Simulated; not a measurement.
# O3Y2, r2SCAN: a self-consistent calculation at fixed positions

Program: an electronic-structure code (development build), plane waves with its own PAW datasets. The system is an isolated atom, molecule or cluster in a periodic box.

## Input

Lengths are in Å, energies in eV and positions fractional. Keys for the starting density, mixing and convergence are left out.

```yaml
crystal:
  lattice:
    - [13.498249, 0.0, 0.0]
    - [0.0, 13.498249, 0.0]
    - [0.0, 0.0, 13.498249]
  atoms:
    - { symbol: O, position: [0.5, 0.5, 0.5] }
    - { symbol: "Y", position: [0.5, 0.394425808, 0.381347152] }
    - { symbol: O, position: [0.5, 0.288851615, 0.5] }
    - { symbol: "Y", position: [0.632593041, 0.597609396, 0.457150922] }
    - { symbol: O, position: [0.632593041, 0.492035203, 0.338498074] }
kpoints:
  mp_grid: { grid: [1, 1, 1], shift: [0.0, 0.0, 0.0] }
magnetization:
  spin_polarized: false
scf:
  occupations: { method: fermi_dirac }
  lower_state_search: "off"
hamiltonian:
  pseudopotentials: { kind: paw }
  xc: r2scan
basis:
  ecutwfc: 500
```

## Result

- Free energy: -9422.9925 eV per cell, -1884.5985 eV per atom (its zero depends on the PAW datasets)
- Energy extrapolated to zero smearing: -9422.9026 eV per cell
- Valence electrons: 40
- k-points at the start of the run: 1
- Spin: not polarised

Electrons near each atom are the smooth valence density's integral over a sphere (radii in Å: O 0.95, Y 1.40). The spheres may overlap, only waves up to 11 Å⁻¹ are summed, and the values aren't ionic charges.

| Atom | Electrons |
|---|---|
| O 1 | 5.55 |
| Y 2 | 9.01 |
| O 3 | 5.45 |
| Y 4 | 8.85 |
| O 5 | 5.58 |

Long-wave Fourier components of the smooth valence density, as its integral over the cell times exp(-iG·r), in electrons:

| h k l | d, Å | Re | Im |
|---|---|---|---|
| 0 0 1 | 13.498 | -32.9 | -14.6 |
| 0 1 0 | 13.498 | -30.0 | -7.05 |
| 1 0 0 | 13.498 | -33.6 | 12.0 |
| 0 1 1 | 9.545 | 21.4 | 17.9 |
| 0 1 -1 | 9.545 | 26.6 | -6.89 |
| 1 0 1 | 9.545 | 34.0 | 2.44 |
| 1 0 -1 | 9.545 | 22.0 | -20.6 |
| 1 1 0 | 9.545 | 21.0 | -1.85 |
| 1 -1 0 | 9.545 | 28.3 | -18.9 |
| 1 1 1 | 7.793 | -19.1 | -8.21 |
| 1 1 -1 | 7.793 | -13.9 | 9.52 |
| 1 -1 1 | 7.793 | -31.8 | 4.19 |
| 1 -1 -1 | 7.793 | -15.0 | 25.1 |
| 0 0 2 | 6.749 | 17.8 | 18.5 |

This state isn't known to be the ground state.
